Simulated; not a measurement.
# U2Si4, PBE: a self-consistent calculation at fixed positions

Program: an electronic-structure code (development build), plane waves with its own PAW datasets. The cell matches entry 1530705 of the Crystallography Open Database, at 1.011 times its volume per atom.

## Input

Lengths are in Å, energies in eV and positions fractional. Keys for the starting density, mixing and convergence are left out.

```yaml
crystal:
  lattice:
    - [-1.96817872, 1.96817872, 7.10290708]
    - [1.96817872, -1.96817872, 7.10290708]
    - [1.96817872, 1.96817872, -7.10290708]
  atoms:
    - { symbol: U, position: [0.0, 0.0, 0.0] }
    - { symbol: U, position: [0.75, 0.25, 0.5] }
    - { symbol: Si, position: [0.41, 0.41, 0.0] }
    - { symbol: Si, position: [0.16, 0.66, 0.5] }
    - { symbol: Si, position: [0.34, 0.84, 0.5] }
    - { symbol: Si, position: [0.59, 0.59, 0.0] }
kpoints:
  mp_grid: { grid: [5, 5, 6], shift: [0.5, 0.5, 0.5] }
magnetization:
  spin_polarized: true
scf:
  occupations: { method: fermi_dirac }
hamiltonian:
  pseudopotentials: { kind: paw }
  xc: pbe
basis:
  ecutwfc: 420
```

## Result

- Free energy: -30726.0041 eV per cell, -5121.0007 eV per atom (its zero depends on the PAW datasets)
- Energy extrapolated to zero smearing: -30725.8427 eV per cell
- Valence electrons: 44
- k-points at the start of the run: 75 (the crystal's symmetry wasn't imposed)
- Spin: collinear
- Total spin moment of the cell: about 0.0 μB

Electrons near each atom are the smooth valence density's integral over a sphere (radii in Å: U 1.40, Si 1.40). The spheres may overlap, only waves up to 11 Å⁻¹ are summed, and the values aren't ionic charges. The spin moments are the program's own, from other spheres that don't overlap.

| Atom | Electrons | Spin moment, μB |
|---|---|---|
| U 1 | 10.93 | 1.71 |
| U 2 | 10.93 | -1.71 |
| Si 3 | 3.85 | 0.00 |
| Si 4 | 3.85 | 0.00 |
| Si 5 | 3.85 | 0.00 |
| Si 6 | 3.85 | 0.00 |

Long-wave Fourier components of the smooth valence density, as the integral over the cell of the density times exp(-iG·r), in electrons:

| h k l | d, Å | Re | Im |
|---|---|---|---|
| 0 1 0 | 3.793 | 4.49 | -4.49 |
| 0 1 -1 | 3.793 | 4.49 | 4.49 |
| 1 0 0 | 3.793 | 4.49 | 4.49 |
| 1 0 -1 | 3.793 | 4.49 | -4.49 |
| 2 2 -2 | 3.551 | 9.74 | 0.00 |
| 1 2 -2 | 3.027 | 5.81 | -5.81 |
| 1 2 -1 | 3.027 | 5.81 | 5.81 |
| 2 1 -1 | 3.027 | 5.81 | -5.81 |
| 2 1 -2 | 3.027 | 5.81 | 5.81 |
| 1 1 0 | 2.591 | 9.17 | 0.00 |
| 0 2 -1 | 2.591 | 9.17 | 0.00 |
| 1 1 -2 | 2.591 | 9.17 | 0.00 |
| 2 0 -1 | 2.591 | 9.17 | 0.00 |
| 2 3 -3 | 2.304 | 3.72 | 3.72 |

This state isn't known to be the ground state. An open f shell has many self-consistent states, and a run often ends in a higher one.
